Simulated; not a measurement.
# Cu2Al2S8Au2Fe2, revPBE: a self-consistent calculation at fixed positions

Program: an electronic-structure code (development build), plane waves with its own PAW datasets. The cell is a stack of two films. It was generated, and needn't be a real material.

## Input

Lengths are in Å, energies in eV and positions fractional. Keys for the starting density, mixing and convergence are left out.

```yaml
crystal:
  lattice:
    - [6.488978, 0.028101, -0.000942]
    - [2.35578, 5.004308, 0.009845]
    - [-0.001478, 0.020817, 10.174824]
  atoms:
    - { symbol: Cu, position: [0.883764, 0.588787, 0.035353] }
    - { symbol: Cu, position: [0.492255, 0.266554, 0.149152] }
    - { symbol: Al, position: [0.1122, 0.97359, 0.27242] }
    - { symbol: Al, position: [0.699287, 0.691204, 0.358913] }
    - { symbol: S, position: [0.793883, 0.894309, 0.22264] }
    - { symbol: S, position: [0.192867, 0.15021, 0.095216] }
    - { symbol: S, position: [0.014178, 0.276278, 0.428082] }
    - { symbol: S, position: [0.391773, 0.604155, 0.322868] }
    - { symbol: Au, position: [0.937426, 0.663132, 0.684589] }
    - { symbol: Au, position: [0.518996, 0.393089, 0.814727] }
    - { symbol: S, position: [0.828005, 0.009785, 0.885489] }
    - { symbol: S, position: [0.251671, 0.260826, 0.746042] }
    - { symbol: S, position: [0.573901, 0.604376, 0.588042] }
    - { symbol: S, position: [0.006376, 0.947372, 0.498596] }
    - { symbol: Fe, position: [0.162409, 0.066913, 0.921006] }
    - { symbol: Fe, position: [0.31547, 0.988671, 0.560746] }
kpoints:
  mp_grid: { grid: [3, 4, 2], shift: [0.5, 0.0, 0.5] }
magnetization:
  spin_polarized: false
scf:
  occupations: { method: fermi_dirac, width: 0.0449 }
  lower_state_search: "off"
hamiltonian:
  pseudopotentials: { kind: paw }
  xc: revpbe
basis:
  ecutwfc: 420
```

## Result

- Free energy: -56857.1550 eV per cell, -3553.5722 eV per atom (its zero depends on the PAW datasets)
- Energy extrapolated to zero smearing: -56857.1074 eV per cell
- Valence electrons: 162
- k-points at the start of the run: 12
- Spin: not polarised

Electrons near each atom are the smooth valence density's integral over a sphere (radii in Å: Cu 1.40, Al 1.40, S 1.32, Au 1.40, Fe 1.40). The spheres may overlap, only waves up to 11 Å⁻¹ are summed, and the values aren't ionic charges.

| Atom | Electrons |
|---|---|
| Cu 1 | 18.15 |
| Cu 2 | 18.40 |
| Al 3 | 2.84 |
| Al 4 | 2.46 |
| S 5 | 5.63 |
| S 6 | 5.98 |
| S 7 | 5.79 |
| S 8 | 5.52 |
| Au 9 | 17.78 |
| Au 10 | 17.91 |
| S 11 | 5.32 |
| S 12 | 5.58 |
| S 13 | 5.40 |
| S 14 | 5.71 |
| Fe 15 | 16.10 |
| Fe 16 | 16.00 |

Long-wave Fourier components of the smooth valence density, as its integral over the cell times exp(-iG·r), in electrons:

| h k l | d, Å | Re | Im |
|---|---|---|---|
| 0 0 1 | 10.175 | 18.0 | 19.0 |
| 1 0 0 | 5.859 | 3.70 | -7.88 |
| 0 0 2 | 5.087 | 4.58 | -18.1 |
| 1 0 -1 | 5.082 | -3.27 | 1.13 |
| 1 0 1 | 5.073 | 6.78 | 18.9 |
| 1 1 0 | 5.010 | -14.5 | 0.46 |
| 0 1 0 | 4.994 | -2.40 | -10.2 |
| 1 1 1 | 4.499 | 0.51 | 13.3 |
| 0 1 1 | 4.490 | -18.2 | -24.3 |
| 1 1 -1 | 4.490 | -12.9 | 13.2 |
| 0 1 -1 | 4.476 | -4.18 | -15.9 |
| 1 0 -2 | 3.845 | 16.3 | -11.1 |
| 1 0 2 | 3.837 | 26.4 | -4.42 |
| 1 1 2 | 3.574 | 0.68 | -7.64 |

This state isn't known to be the ground state.
